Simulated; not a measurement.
# Os2As4, PBE with spin-orbit coupling: a self-consistent calculation at fixed positions

Program: an electronic-structure code (development build), plane waves with its own PAW datasets. The cell is strained, with displaced atoms. It was generated, and needn't be a real material.

## Input

Lengths are in Å, energies in eV and positions fractional. Keys for the starting density, mixing and convergence are left out.

```yaml
crystal:
  lattice:
    - [5.550491, -0.0088, -0.011678]
    - [-0.010066, 6.156853, -0.008643]
    - [-0.006502, -0.004206, 3.021779]
  atoms:
    - { symbol: Os, position: [0.959747, 0.010417, 0.050759], spin: 2, spin_axis: [-0.00215, -0.00139, 1.0] }
    - { symbol: Os, position: [0.465853, 0.486865, 0.524518], spin: 2, spin_axis: [-0.00215, -0.00139, 1.0] }
    - { symbol: As, position: [0.151488, 0.351093, 0.02644] }
    - { symbol: As, position: [0.833754, 0.639474, 0.955049] }
    - { symbol: As, position: [0.655768, 0.12543, 0.522799] }
    - { symbol: As, position: [0.348478, 0.864795, 0.529237] }
kpoints:
  mp_grid: { grid: [3, 3, 6], shift: [0.5, 0.5, 0.0] }
magnetization:
  noncollinear: true
  spin_orbit: true
scf:
  occupations: { method: fermi_dirac }
hamiltonian:
  pseudopotentials: { kind: paw_fr }
  xc: pbe
basis:
  ecutwfc: 420
```

## Result

- Free energy: -42252.8342 eV per cell, -7042.1390 eV per atom (its zero depends on the PAW datasets)
- Energy extrapolated to zero smearing: -42252.8285 eV per cell
- Valence electrons: 92
- k-points at the start of the run: 54
- Spin: spinor wavefunctions, with every site's spin moment under 0.01 μB

Electrons near each atom are the smooth valence density's integral over a sphere (radii in Å: Os 1.40, As 1.40). The spheres may overlap, only waves up to 11 Å⁻¹ are summed, and the values aren't ionic charges.

| Atom | Electrons |
|---|---|
| Os 1 | 15.16 |
| Os 2 | 15.03 |
| As 3 | 14.48 |
| As 4 | 14.19 |
| As 5 | 14.62 |
| As 6 | 14.22 |

Long-wave Fourier components of the smooth valence density, as the integral over the cell of the density times exp(-iG·r), in electrons:

| h k l | d, Å | Re | Im |
|---|---|---|---|
| 0 1 0 | 6.157 | 1.76 | -1.99 |
| 1 0 0 | 5.550 | -0.84 | 1.36 |
| 1 -1 0 | 4.129 | 7.05 | 6.44 |
| 1 1 0 | 4.116 | 4.19 | 3.96 |
| 0 2 0 | 3.078 | 12.1 | -0.09 |
| 0 0 1 | 3.022 | -0.61 | 2.93 |
| 2 0 0 | 2.775 | 0.26 | 6.99 |
| 0 1 -1 | 2.716 | -4.45 | 1.78 |
| 0 1 1 | 2.710 | -11.7 | -3.19 |
| 1 -2 0 | 2.696 | -32.5 | 3.97 |
| 1 2 0 | 2.688 | 29.0 | 0.10 |
| 1 0 -1 | 2.659 | 37.4 | 8.64 |
| 1 0 1 | 2.649 | 32.7 | -1.26 |
| 2 -1 0 | 2.533 | 24.3 | 2.16 |

This state isn't known to be the ground state.
